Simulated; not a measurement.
# As4Hf2, PBE: a self-consistent calculation at fixed positions

Program: an electronic-structure code (development build), plane waves with its own PAW datasets. The cell is a known structure type with other elements put in, then strained and with its atoms displaced. It was generated, and needn't be a real material.

## Input

Lengths are in Å, energies in eV and positions fractional. Keys for the starting density, mixing and convergence are left out.

```yaml
crystal:
  lattice:
    - [3.819308, 0.011913, 0.013637]
    - [0.011913, 3.928141, 0.044819]
    - [0.02793, 0.091796, 7.820109]
  atoms:
    - { symbol: As, position: [0.012959, 0.520424, 0.321863] }
    - { symbol: As, position: [0.49673, 0.990964, 0.673284] }
    - { symbol: As, position: [0.019464, 0.002278, 0.997698] }
    - { symbol: As, position: [0.491387, 0.505076, 0.987941] }
    - { symbol: Hf, position: [0.011334, 0.498538, 0.733444] }
    - { symbol: Hf, position: [0.51534, 0.988994, 0.268618] }
kpoints:
  mp_grid: { grid: [5, 5, 3], shift: [0.0, 0.0, 0.0] }
magnetization:
  spin_polarized: false
scf:
  occupations: { method: fermi_dirac, width: 0.0852 }
  lower_state_search: "off"
hamiltonian:
  pseudopotentials: { kind: paw }
  xc: pbe
basis:
  ecutwfc: 420
```

## Result

- Free energy: -50870.3111 eV per cell, -8478.3852 eV per atom (its zero depends on the PAW datasets)
- Energy extrapolated to zero smearing: -50870.2787 eV per cell
- Valence electrons: 112
- k-points at the start of the run: 38
- Spin: not polarised

Electrons near each atom are the smooth valence density's integral over a sphere (radii in Å: As 1.40, Hf 1.40). The spheres may overlap, only waves up to 11 Å⁻¹ are summed, and the values aren't ionic charges.

| Atom | Electrons |
|---|---|
| As 1 | 14.21 |
| As 2 | 14.21 |
| As 3 | 14.21 |
| As 4 | 14.22 |
| Hf 5 | 23.98 |
| Hf 6 | 23.92 |

Long-wave Fourier components of the smooth valence density, as its integral over the cell times exp(-iG·r), in electrons:

| h k l | d, Å | Re | Im |
|---|---|---|---|
| 0 0 1 | 7.818 | 9.94 | 1.11 |
| 0 1 0 | 3.927 | 0.01 | 3.59 |
| 0 0 2 | 3.909 | -29.9 | 2.18 |
| 1 0 0 | 3.819 | -0.04 | -2.70 |
| 0 1 1 | 3.542 | 1.66 | -19.7 |
| 0 1 -1 | 3.477 | -2.73 | 17.8 |
| 1 0 1 | 3.441 | 3.13 | 15.6 |
| 1 0 -1 | 3.422 | -2.08 | -18.5 |
| 0 1 2 | 2.803 | -0.17 | -11.4 |
| 1 1 0 | 2.746 | -32.4 | 1.61 |
| 1 0 2 | 2.741 | -0.58 | 5.64 |
| 0 1 -2 | 2.739 | 1.52 | 7.46 |
| 1 -1 0 | 2.730 | -32.1 | 3.68 |
| 1 0 -2 | 2.722 | -0.50 | -8.47 |

This state isn't known to be the ground state.
